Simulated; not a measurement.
# Sn2Zr6, a composed functional: a self-consistent calculation at fixed positions

Program: an electronic-structure code (development build), plane waves with its own PAW datasets. The cell matches entry 1528001 of the Crystallography Open Database, at 1.002 times its volume per atom.

## Input

Lengths are in Å, energies in eV and positions fractional. Keys for the starting density, mixing and convergence are left out.

```yaml
crystal:
  lattice:
    - [5.632991, 0.0, 0.0]
    - [0.0, 5.632991, 0.0]
    - [0.0, 0.0, 5.632991]
  atoms:
    - { symbol: Sn, position: [0.0, 0.0, 0.0] }
    - { symbol: Sn, position: [0.5, 0.5, 0.5] }
    - { symbol: Zr, position: [0.25, 0.0, 0.5] }
    - { symbol: Zr, position: [0.5, 0.75, 0.0] }
    - { symbol: Zr, position: [0.75, 0.0, 0.5] }
    - { symbol: Zr, position: [0.5, 0.25, 0.0] }
    - { symbol: Zr, position: [0.0, 0.5, 0.75] }
    - { symbol: Zr, position: [0.0, 0.5, 0.25] }
kpoints:
  mp_grid: { grid: [3, 3, 3], shift: [0.5, 0.5, 0.5] }
magnetization:
  spin_polarized: false
scf:
  occupations: { method: fermi_dirac }
  lower_state_search: "off"
hamiltonian:
  pseudopotentials: { kind: paw }
  xc: { exchange: r2scan, correlation: pbe }
basis:
  ecutwfc: 500
```

## Result

- Free energy: -37246.8308 eV per cell, -4655.8538 eV per atom (its zero depends on the PAW datasets)
- Energy extrapolated to zero smearing: -37246.6695 eV per cell
- Valence electrons: 100
- k-points at the start of the run: 4
- Spin: not polarised

Electrons near each atom are the smooth valence density's integral over a sphere (radii in Å: Sn 1.40, Zr 1.40). The spheres may overlap, only waves up to 11 Å⁻¹ are summed, and the values aren't ionic charges.

| Atom | Electrons |
|---|---|
| Sn 1 | 12.43 |
| Sn 2 | 12.43 |
| Zr 3 | 10.07 |
| Zr 4 | 10.07 |
| Zr 5 | 10.07 |
| Zr 6 | 10.07 |
| Zr 7 | 10.07 |
| Zr 8 | 10.07 |

Long-wave Fourier components of the smooth valence density, as its integral over the cell times exp(-iG·r), in electrons:

| h k l | d, Å | Re | Im |
|---|---|---|---|
| 0 1 1 | 3.983 | 4.46 | 0.00 |
| 0 1 -1 | 3.983 | 4.46 | 0.00 |
| 1 0 1 | 3.983 | 4.46 | 0.00 |
| 1 0 -1 | 3.983 | 4.46 | 0.00 |
| 1 1 0 | 3.983 | 4.46 | 0.00 |
| 1 -1 0 | 3.983 | 4.46 | 0.00 |
| 0 0 2 | 2.817 | 26.5 | 0.00 |
| 0 2 0 | 2.817 | 26.5 | 0.00 |
| 2 0 0 | 2.817 | 26.5 | 0.00 |
| 0 1 2 | 2.519 | 18.5 | 0.00 |
| 0 1 -2 | 2.519 | 18.5 | 0.00 |
| 0 2 1 | 2.519 | -18.5 | 0.00 |
| 0 2 -1 | 2.519 | -18.5 | 0.00 |
| 1 0 2 | 2.519 | -18.5 | 0.00 |

This state isn't known to be the ground state.
